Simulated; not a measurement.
# Sb2P2O8, a composed functional: a self-consistent calculation at fixed positions

Program: an electronic-structure code (development build), plane waves with its own PAW datasets. The cell is a known structure type with other elements put in, then strained and with its atoms displaced. It was generated, and needn't be a real material.

## Input

Lengths are in Å, energies in eV and positions fractional. Keys for the starting density, mixing and convergence are left out.

```yaml
crystal:
  lattice:
    - [4.836945, 0.092318, 0.185861]
    - [0.133558, 7.014754, -0.185049]
    - [-0.333987, -0.132485, 4.496373]
  atoms:
    - { symbol: Sb, position: [0.147488, 0.988975, 0.209132] }
    - { symbol: Sb, position: [0.878645, 0.493269, 0.808813] }
    - { symbol: P, position: [0.323697, 0.499292, 0.342888] }
    - { symbol: P, position: [0.755203, 0.000373, 0.694682] }
    - { symbol: O, position: [0.232412, 0.338397, 0.131224] }
    - { symbol: O, position: [0.792591, 0.819289, 0.854791] }
    - { symbol: O, position: [0.145628, 0.652359, 0.248742] }
    - { symbol: O, position: [0.918398, 0.151627, 0.748198] }
    - { symbol: O, position: [0.599466, 0.575153, 0.257263] }
    - { symbol: O, position: [0.406566, 0.103829, 0.747109] }
    - { symbol: O, position: [0.330825, 0.464553, 0.66994] }
    - { symbol: O, position: [0.709744, 0.904963, 0.346042] }
kpoints:
  mp_grid: { grid: [4, 3, 4], shift: [0.5, 0.0, 0.0] }
magnetization:
  spin_polarized: false
scf:
  occupations: { method: fermi_dirac, width: 0.0865 }
  lower_state_search: "off"
hamiltonian:
  pseudopotentials: { kind: paw }
  xc: { exchange: r2scan, correlation: pbe }
basis:
  ecutwfc: 500
```

## Result

- Free energy: -19059.5305 eV per cell, -1588.2942 eV per atom (its zero depends on the PAW datasets)
- Energy extrapolated to zero smearing: -19059.5305 eV per cell
- Valence electrons: 88
- k-points at the start of the run: 24
- Spin: not polarised

Electrons near each atom are the smooth valence density's integral over a sphere (radii in Å: Sb 1.40, P 1.39, O 0.95). The spheres may overlap, only waves up to 11 Å⁻¹ are summed, and the values aren't ionic charges.

| Atom | Electrons |
|---|---|
| Sb 1 | 12.54 |
| Sb 2 | 12.54 |
| P 3 | 10.91 |
| P 4 | 9.49 |
| O 5 | 5.95 |
| O 6 | 5.96 |
| O 7 | 6.07 |
| O 8 | 6.15 |
| O 9 | 5.91 |
| O 10 | 5.61 |
| O 11 | 5.95 |
| O 12 | 5.74 |

Long-wave Fourier components of the smooth valence density, as the integral over the cell of the density times exp(-iG·r), in electrons:

| h k l | d, Å | Re | Im |
|---|---|---|---|
| 0 1 0 | 7.003 | -2.02 | 1.77 |
| 1 0 0 | 4.835 | 10.9 | -2.13 |
| 0 0 1 | 4.501 | 5.23 | 0.39 |
| 1 1 0 | 4.046 | -7.03 | 1.62 |
| 1 -1 0 | 3.915 | 12.2 | 0.83 |
| 0 1 -1 | 3.886 | -12.5 | 3.73 |
| 0 1 1 | 3.694 | 10.2 | -6.01 |
| 0 2 0 | 3.501 | 25.2 | -1.06 |
| 1 0 -1 | 3.352 | 24.3 | -2.79 |
| 1 0 1 | 3.240 | -9.14 | 1.69 |
| 1 1 -1 | 3.104 | -3.68 | 5.70 |
| 1 -1 1 | 2.959 | -0.06 | -16.4 |
| 1 -1 -1 | 2.949 | 2.15 | 3.05 |
| 1 1 1 | 2.922 | -5.61 | -16.4 |

This state isn't known to be the ground state.
